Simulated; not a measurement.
# Ir6Y2B8, r2SCAN: a self-consistent calculation at fixed positions

Program: an electronic-structure code (development build), plane waves with its own PAW datasets. The cell is a known structure type with other elements put in, at an estimated volume. It was generated, and needn't be a real material.

## Input

Lengths are in Å, energies in eV and positions fractional. Keys for the starting density, mixing and convergence are left out.

```yaml
crystal:
  lattice:
    - [7.728079, 0.0, 0.0]
    - [-3.864039, 6.692713, 0.0]
    - [0.0, 0.0, 3.570192]
  atoms:
    - { symbol: Ir, position: [0.0734, 0.3285, 0.25] }
    - { symbol: Ir, position: [0.7449, 0.0734, 0.75] }
    - { symbol: Ir, position: [0.6715, 0.7449, 0.25] }
    - { symbol: Ir, position: [0.9266, 0.6715, 0.75] }
    - { symbol: Ir, position: [0.2551, 0.9266, 0.25] }
    - { symbol: Ir, position: [0.3285, 0.2551, 0.75] }
    - { symbol: "Y", position: [0.3333, 0.6667, 0.75] }
    - { symbol: "Y", position: [0.6666, 0.3333, 0.25] }
    - { symbol: B, position: [0.0, 0.0, 0.0] }
    - { symbol: B, position: [0.0, 0.0, 0.5] }
    - { symbol: B, position: [0.395, 0.439, 0.25] }
    - { symbol: B, position: [0.956, 0.395, 0.75] }
    - { symbol: B, position: [0.561, 0.956, 0.25] }
    - { symbol: B, position: [0.605, 0.561, 0.75] }
    - { symbol: B, position: [0.044, 0.605, 0.25] }
    - { symbol: B, position: [0.439, 0.044, 0.75] }
kpoints:
  mp_grid: { grid: [3, 3, 5], shift: [0.0, 0.0, 0.0] }
magnetization:
  spin_polarized: false
scf:
  occupations: { method: fermi_dirac }
  lower_state_search: "off"
hamiltonian:
  pseudopotentials: { kind: paw }
  xc: r2scan
basis:
  ecutwfc: 500
```

## Result

- Free energy: -80672.9554 eV per cell, -5042.0597 eV per atom (its zero depends on the PAW datasets)
- Energy extrapolated to zero smearing: -80672.9051 eV per cell
- Valence electrons: 148
- k-points at the start of the run: 15
- Spin: not polarised

Electrons near each atom are the smooth valence density's integral over a sphere (radii in Å: Ir 1.40, Y 1.40, B 1.15). The spheres may overlap, only waves up to 11 Å⁻¹ are summed, and the values aren't ionic charges.

| Atom | Electrons |
|---|---|
| Ir 1 | 16.34 |
| Ir 2 | 16.34 |
| Ir 3 | 16.34 |
| Ir 4 | 16.34 |
| Ir 5 | 16.35 |
| Ir 6 | 16.34 |
| Y 7 | 9.18 |
| Y 8 | 9.18 |
| B 9 | 2.95 |
| B 10 | 2.95 |
| B 11 | 3.08 |
| B 12 | 3.08 |
| B 13 | 3.08 |
| B 14 | 3.08 |
| B 15 | 3.08 |
| B 16 | 3.08 |

Long-wave Fourier components of the smooth valence density, as its integral over the cell times exp(-iG·r), in electrons:

| h k l | d, Å | Re | Im |
|---|---|---|---|
| 1 0 0 | 6.693 | 3.74 | 0.00 |
| 0 1 0 | 6.693 | 3.74 | 0.00 |
| 1 -1 0 | 6.693 | 3.74 | 0.00 |
| 1 1 0 | 3.864 | -17.5 | 0.00 |
| 2 -1 0 | 3.864 | -17.5 | 0.01 |
| 1 -2 0 | 3.864 | -17.5 | 0.00 |
| 2 0 0 | 3.346 | -17.8 | 0.00 |
| 0 2 0 | 3.346 | -17.8 | 0.00 |
| 2 -2 0 | 3.346 | -17.8 | 0.00 |
| 1 0 1 | 3.150 | -3.69 | 0.00 |
| 1 0 -1 | 3.150 | 3.69 | 0.00 |
| 0 1 1 | 3.150 | 3.69 | 0.00 |
| 0 1 -1 | 3.150 | -3.69 | 0.00 |
| 1 -1 1 | 3.150 | 3.69 | 0.00 |

This state isn't known to be the ground state.
